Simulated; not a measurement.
# IrRb2F6, r2SCAN: a self-consistent calculation at fixed positions

Program: an electronic-structure code (development build), plane waves with its own PAW datasets. The cell is disordered. It was generated, and needn't be a real material.

## Input

Lengths are in Å, energies in eV and positions fractional. Keys for the starting density, mixing and convergence are left out.

```yaml
crystal:
  lattice:
    - [5.371429, -0.747858, 0.024845]
    - [1.282674, 5.823256, 0.260411]
    - [0.741033, 0.117433, 5.080651]
  atoms:
    - { symbol: Ir, position: [0.540146, 0.002341, 0.544232] }
    - { symbol: Rb, position: [0.943641, 0.174891, 0.910989] }
    - { symbol: Rb, position: [0.396766, 0.670817, 0.10241] }
    - { symbol: F, position: [0.932618, 0.488562, 0.288044] }
    - { symbol: F, position: [0.754212, 0.564561, 0.605427] }
    - { symbol: F, position: [0.443157, 0.133212, 0.134587] }
    - { symbol: F, position: [0.446092, 0.282647, 0.825349] }
    - { symbol: F, position: [0.079324, 0.555156, 0.569729] }
    - { symbol: F, position: [0.659595, 0.361426, 0.425642] }
kpoints:
  mp_grid: { grid: [4, 3, 4], shift: [0.5, 0.0, 0.0] }
magnetization:
  spin_polarized: false
scf:
  occupations: { method: methfessel_paxton, width: 0.0195 }
  lower_state_search: "off"
hamiltonian:
  pseudopotentials: { kind: paw }
  xc: r2scan
basis:
  ecutwfc: 500
```

## Result

- Free energy: -23347.8433 eV per cell, -2594.2048 eV per atom (its zero depends on the PAW datasets)
- Energy extrapolated to zero smearing: -23347.8430 eV per cell
- Valence electrons: 77
- k-points at the start of the run: 24
- Spin: not polarised

Electrons near each atom are the smooth valence density's integral over a sphere (radii in Å: Ir 1.40, Rb 1.40, F 0.96). The spheres may overlap, only waves up to 11 Å⁻¹ are summed, and the values aren't ionic charges.

| Atom | Electrons |
|---|---|
| Ir 1 | 15.36 |
| Rb 2 | 7.47 |
| Rb 3 | 7.47 |
| F 4 | 6.63 |
| F 5 | 6.59 |
| F 6 | 6.62 |
| F 7 | 6.63 |
| F 8 | 6.58 |
| F 9 | 6.60 |

Long-wave Fourier components of the smooth valence density, as its integral over the cell times exp(-iG·r), in electrons:

| h k l | d, Å | Re | Im |
|---|---|---|---|
| 0 1 0 | 5.928 | -5.78 | -12.4 |
| 1 0 0 | 5.355 | -16.5 | 8.70 |
| 0 0 1 | 5.063 | -13.4 | 1.78 |
| 1 1 0 | 4.110 | -14.9 | 1.35 |
| 0 1 1 | 4.025 | 7.37 | -1.46 |
| 1 0 1 | 3.962 | 1.04 | -13.7 |
| 1 -1 0 | 3.850 | -22.2 | -9.65 |
| 0 1 -1 | 3.696 | 2.53 | -8.88 |
| 1 1 1 | 3.486 | 9.72 | -2.75 |
| 1 0 -1 | 3.449 | 2.91 | -12.1 |
| 1 -1 1 | 3.130 | 14.0 | 14.5 |
| 1 -1 -1 | 3.003 | 16.4 | 0.57 |
| 0 2 0 | 2.964 | 12.0 | -11.7 |
| 1 1 -1 | 2.960 | 17.1 | 0.02 |

This state isn't known to be the ground state.
